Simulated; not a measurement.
# TlPr3, PBE: a self-consistent calculation at fixed positions

Program: an electronic-structure code (development build), plane waves with its own PAW datasets. The cell is strained, with displaced atoms. It was generated, and needn't be a real material.

## Input

Lengths are in Å, energies in eV and positions fractional. Keys for the starting density, mixing and convergence are left out.

```yaml
crystal:
  lattice:
    - [5.043724, -0.004012, -0.002245]
    - [-0.004012, 5.046378, 0.000208]
    - [-0.002245, 0.000208, 5.049553]
  atoms:
    - { symbol: Tl, position: [0.016483, 0.906485, 0.074645] }
    - { symbol: Pr, position: [0.04408, 0.500498, 0.525228] }
    - { symbol: Pr, position: [0.50611, 0.942793, 0.39397] }
    - { symbol: Pr, position: [0.526863, 0.440798, 0.009634] }
kpoints:
  mp_grid: { grid: [4, 4, 4], shift: [0.0, 0.5, 0.0] }
magnetization:
  spin_polarized: false
scf:
  occupations: { method: fermi_dirac }
  lower_state_search: "off"
hamiltonian:
  pseudopotentials: { kind: paw }
  xc: pbe
basis:
  ecutwfc: 420
```

## Result

- Free energy: -32246.1614 eV per cell, -8061.5403 eV per atom (its zero depends on the PAW datasets)
- Energy extrapolated to zero smearing: -32245.5468 eV per cell
- Valence electrons: 52
- k-points at the start of the run: 32
- Spin: not polarised

Electrons near each atom are the smooth valence density's integral over a sphere (radii in Å: Tl 1.40, Pr 1.40). The spheres may overlap, only waves up to 11 Å⁻¹ are summed, and the values aren't ionic charges.

| Atom | Electrons |
|---|---|
| Tl 1 | 11.46 |
| Pr 2 | 10.48 |
| Pr 3 | 10.57 |
| Pr 4 | 10.50 |

Long-wave Fourier components of the smooth valence density, as its integral over the cell times exp(-iG·r), in electrons:

| h k l | d, Å | Re | Im |
|---|---|---|---|
| 0 0 1 | 5.050 | 1.90 | -9.60 |
| 0 1 0 | 5.046 | -0.77 | 5.64 |
| 1 0 0 | 5.044 | 0.58 | -1.70 |
| 1 -1 0 | 3.570 | -0.75 | -4.22 |
| 1 0 -1 | 3.570 | -0.79 | -0.04 |
| 0 1 1 | 3.570 | 4.86 | -8.15 |
| 0 1 -1 | 3.569 | -1.92 | 7.34 |
| 1 0 1 | 3.567 | -0.51 | 4.19 |
| 1 1 0 | 3.565 | 0.88 | 4.94 |
| 1 -1 -1 | 2.916 | 19.1 | -9.20 |
| 1 -1 1 | 2.914 | 17.0 | -9.91 |
| 1 1 -1 | 2.913 | 19.2 | 4.34 |
| 1 1 1 | 2.911 | 19.6 | 3.01 |
| 0 0 2 | 2.525 | 12.3 | -2.12 |

This state isn't known to be the ground state.
